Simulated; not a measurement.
# Li2Nb2O4, PBE: a self-consistent calculation at fixed positions

Program: an electronic-structure code (development build), plane waves with its own PAW datasets. The cell is strained, with displaced atoms. It was generated, and needn't be a real material.

## Input

Lengths are in Å, energies in eV and positions fractional. Keys for the starting density, mixing and convergence are left out.

```yaml
crystal:
  lattice:
    - [1.460481, 2.477866, 0.078351]
    - [-1.447803, 2.470546, 0.012687]
    - [0.235118, 0.188199, 10.443158]
  atoms:
    - { symbol: Li, position: [0.031431, 0.00722, 0.010597] }
    - { symbol: Li, position: [0.989836, 0.010696, 0.491871] }
    - { symbol: Nb, position: [0.379737, 0.269546, 0.748789] }
    - { symbol: Nb, position: [0.714873, 0.605798, 0.24591] }
    - { symbol: O, position: [0.298962, 0.35357, 0.132066] }
    - { symbol: O, position: [0.684317, 0.672407, 0.629] }
    - { symbol: O, position: [0.284402, 0.381714, 0.366854] }
    - { symbol: O, position: [0.625915, 0.732072, 0.874324] }
kpoints:
  mp_grid: { grid: [7, 7, 2], shift: [0.0, 0.0, 0.5] }
magnetization:
  spin_polarized: false
scf:
  occupations: { method: fermi_dirac }
  lower_state_search: "off"
hamiltonian:
  pseudopotentials: { kind: paw }
  xc: pbe
basis:
  ecutwfc: 420
```

## Result

- Free energy: -11790.8181 eV per cell, -1473.8523 eV per atom (its zero depends on the PAW datasets)
- Energy extrapolated to zero smearing: -11790.8162 eV per cell
- Valence electrons: 56
- k-points at the start of the run: 49
- Spin: not polarised

Electrons near each atom are the smooth valence density's integral over a sphere (radii in Å: Li 1.40, Nb 1.40, O 0.95). The spheres may overlap, only waves up to 11 Å⁻¹ are summed, and the values aren't ionic charges.

| Atom | Electrons |
|---|---|
| Li 1 | 3.38 |
| Li 2 | 3.27 |
| Nb 3 | 12.22 |
| Nb 4 | 12.43 |
| O 5 | 5.90 |
| O 6 | 5.82 |
| O 7 | 5.83 |
| O 8 | 5.80 |

Long-wave Fourier components of the smooth valence density, as its integral over the cell times exp(-iG·r), in electrons:

| h k l | d, Å | Re | Im |
|---|---|---|---|
| 0 0 1 | 10.430 | 0.33 | -0.57 |
| 0 0 2 | 5.215 | -17.0 | -0.73 |
| 0 0 3 | 3.477 | -0.17 | 0.05 |
| 0 0 4 | 2.607 | -0.92 | 0.92 |
| 1 0 0 | 2.510 | -7.99 | 0.10 |
| 0 1 0 | 2.501 | -8.90 | -0.56 |
| 1 1 0 | 2.473 | -11.0 | -0.45 |
| 1 0 1 | 2.473 | -2.35 | -5.25 |
| 0 1 -1 | 2.444 | 2.09 | -5.33 |
| 1 1 1 | 2.426 | -0.22 | -2.08 |
| 0 1 1 | 2.421 | 0.23 | 5.63 |
| 1 0 -1 | 2.409 | 0.18 | 3.60 |
| 1 1 -1 | 2.387 | -0.49 | 0.68 |
| 1 0 2 | 2.314 | 8.83 | -1.85 |

This state isn't known to be the ground state.
